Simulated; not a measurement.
# DyIn3, a composed functional: a self-consistent calculation at fixed positions

Program: an electronic-structure code (development build), plane waves with its own PAW datasets. The cell is a known structure type with other elements put in, at an estimated volume. It was generated, and needn't be a real material.

## Input

Lengths are in Å, energies in eV and positions fractional. Keys for the starting density, mixing and convergence are left out.

```yaml
crystal:
  lattice:
    - [4.708296, 0.0, 0.0]
    - [0.0, 4.708296, 0.0]
    - [0.0, 0.0, 4.708296]
  atoms:
    - { symbol: Dy, position: [0.0, 0.0, 0.0] }
    - { symbol: In, position: [0.0, 0.5, 0.5] }
    - { symbol: In, position: [0.5, 0.0, 0.5] }
    - { symbol: In, position: [0.5, 0.5, 0.0] }
kpoints:
  mp_grid: { grid: [2, 2, 2], shift: [0, 0, 0] }
magnetization:
  spin_polarized: false
scf:
  occupations: { method: fermi_dirac }
hamiltonian:
  pseudopotentials: { kind: paw }
  xc:
    exchange: hjs_pbesol
    correlation: pbesol
    exx: { coeff: 0.212, omega: 0.23 }
basis:
  ecutwfc: 420
```

## Result

The hybrid ran on the mesh above. Its free energy and density were then corrected to a 4×4×4 mesh, by adding the change that a PBEsol run showed between the two meshes.

- Free energy: -27153.4203 eV per cell, -6788.3551 eV per atom (its zero depends on the PAW datasets)
- Valence electrons: 59
- Spin: not polarised

Electrons near each atom are the smooth valence density's integral over a sphere (radii in Å: Dy 1.40, In 1.40). The spheres may overlap, only waves up to 11 Å⁻¹ are summed, and the values aren't ionic charges.

| Atom | Electrons |
|---|---|
| Dy 1 | 17.92 |
| In 2 | 11.42 |
| In 3 | 11.42 |
| In 4 | 11.42 |

Long-wave Fourier components of the smooth valence density, as its integral over the cell times exp(-iG·r), in electrons:

| h k l | d, Å | Re | Im |
|---|---|---|---|
| 0 0 1 | 4.708 | 6.01 | 0.00 |
| 0 1 0 | 4.708 | 6.01 | 0.00 |
| 1 0 0 | 4.708 | 6.01 | 0.00 |
| 0 1 1 | 3.329 | 5.33 | 0.00 |
| 0 1 -1 | 3.329 | 5.33 | 0.00 |
| 1 0 1 | 3.329 | 5.33 | 0.00 |
| 1 0 -1 | 3.329 | 5.33 | 0.00 |
| 1 1 0 | 3.329 | 5.33 | 0.00 |
| 1 -1 0 | 3.329 | 5.33 | 0.00 |
| 1 1 1 | 2.718 | 32.4 | 0.00 |
| 1 1 -1 | 2.718 | 32.4 | 0.00 |
| 1 -1 1 | 2.718 | 32.4 | 0.00 |
| 1 -1 -1 | 2.718 | 32.4 | 0.00 |
| 0 0 2 | 2.354 | 28.1 | 0.00 |

A later search on this cell and these settings reached a lower state, so the state above isn't the ground state.
